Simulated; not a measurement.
# Mo2Rb4O8, r2SCAN: a self-consistent calculation at fixed positions

Program: an electronic-structure code (development build), plane waves with its own PAW datasets. The cell is a slab in vacuum. It was generated, and needn't be a real material.

## Input

Lengths are in Å, energies in eV and positions fractional. Keys for the starting density, mixing and convergence are left out.

```yaml
crystal:
  lattice:
    - [6.068489, 0.0, 0.0]
    - [-0.057129, -7.66585, 0.0]
    - [0.0, 0.0, 21.08435214]
  atoms:
    - { symbol: Mo, position: [0.756588, 0.085149, 0.59685743] }
    - { symbol: Mo, position: [0.752204, 0.282192, 0.40314258] }
    - { symbol: Rb, position: [0.255914, 0.955764, 0.50821436] }
    - { symbol: Rb, position: [0.248546, 0.409288, 0.49065805] }
    - { symbol: O, position: [0.25825, 0.685995, 0.41098355] }
    - { symbol: O, position: [0.261639, 0.682334, 0.59033707] }
    - { symbol: O, position: [0.748045, 0.892803, 0.54815408] }
    - { symbol: O, position: [0.74828, 0.478989, 0.45516609] }
    - { symbol: Rb, position: [0.745982, 0.799654, 0.41683019] }
    - { symbol: Rb, position: [0.755838, 0.559394, 0.58441665] }
    - { symbol: O, position: [0.994226, 0.217284, 0.57621869] }
    - { symbol: O, position: [0.996744, 0.156403, 0.4230979] }
    - { symbol: O, position: [0.508595, 0.156419, 0.42023383] }
    - { symbol: O, position: [0.515275, 0.215468, 0.57933913] }
kpoints:
  mp_grid: { grid: [3, 3, 1], shift: [0.5, 0.0, 0.0] }
magnetization:
  spin_polarized: false
scf:
  occupations: { method: fermi_dirac, width: 0.0296 }
  lower_state_search: "off"
hamiltonian:
  pseudopotentials: { kind: paw }
  xc: r2scan
efield:
  axis: 3
  dipole_correction: true
basis:
  ecutwfc: 500
```

## Result

- Free energy: -27590.5687 eV per cell, -1970.7549 eV per atom (its zero depends on the PAW datasets)
- Energy extrapolated to zero smearing: -27590.5125 eV per cell
- Valence electrons: 112
- k-points at the start of the run: 5
- Spin: not polarised

Electrons near each atom are the smooth valence density's integral over a sphere (radii in Å: Mo 1.40, Rb 1.40, O 0.95). The spheres may overlap, only waves up to 11 Å⁻¹ are summed, and the values aren't ionic charges.

| Atom | Electrons |
|---|---|
| Mo 1 | 13.49 |
| Mo 2 | 13.35 |
| Rb 3 | 7.50 |
| Rb 4 | 7.50 |
| O 5 | 5.34 |
| O 6 | 5.33 |
| O 7 | 5.68 |
| O 8 | 5.63 |
| Rb 9 | 7.47 |
| Rb 10 | 7.47 |
| O 11 | 5.64 |
| O 12 | 5.63 |
| O 13 | 5.65 |
| O 14 | 5.63 |

Long-wave Fourier components of the smooth valence density, as its integral over the cell times exp(-iG·r), in electrons:

| h k l | d, Å | Re | Im |
|---|---|---|---|
| 0 0 1 | 21.084 | -98.2 | 0.12 |
| 0 0 2 | 10.542 | 62.0 | -0.15 |
| 0 1 0 | 7.666 | 7.08 | -17.5 |
| 0 1 1 | 7.204 | -7.91 | 19.2 |
| 0 1 -1 | 7.204 | -4.04 | 10.5 |
| 0 0 3 | 7.028 | -17.1 | 0.04 |
| 0 1 2 | 6.200 | 6.29 | -15.2 |
| 0 1 -2 | 6.200 | -0.10 | -0.58 |
| 1 0 0 | 6.068 | -0.33 | 23.5 |
| 1 0 1 | 5.832 | -0.09 | -18.3 |
| 1 0 -1 | 5.832 | 0.55 | -18.9 |
| 0 0 4 | 5.271 | -21.6 | 0.18 |
| 1 0 2 | 5.259 | 0.58 | 5.65 |
| 1 0 -2 | 5.259 | -0.54 | 6.59 |

This state isn't known to be the ground state.
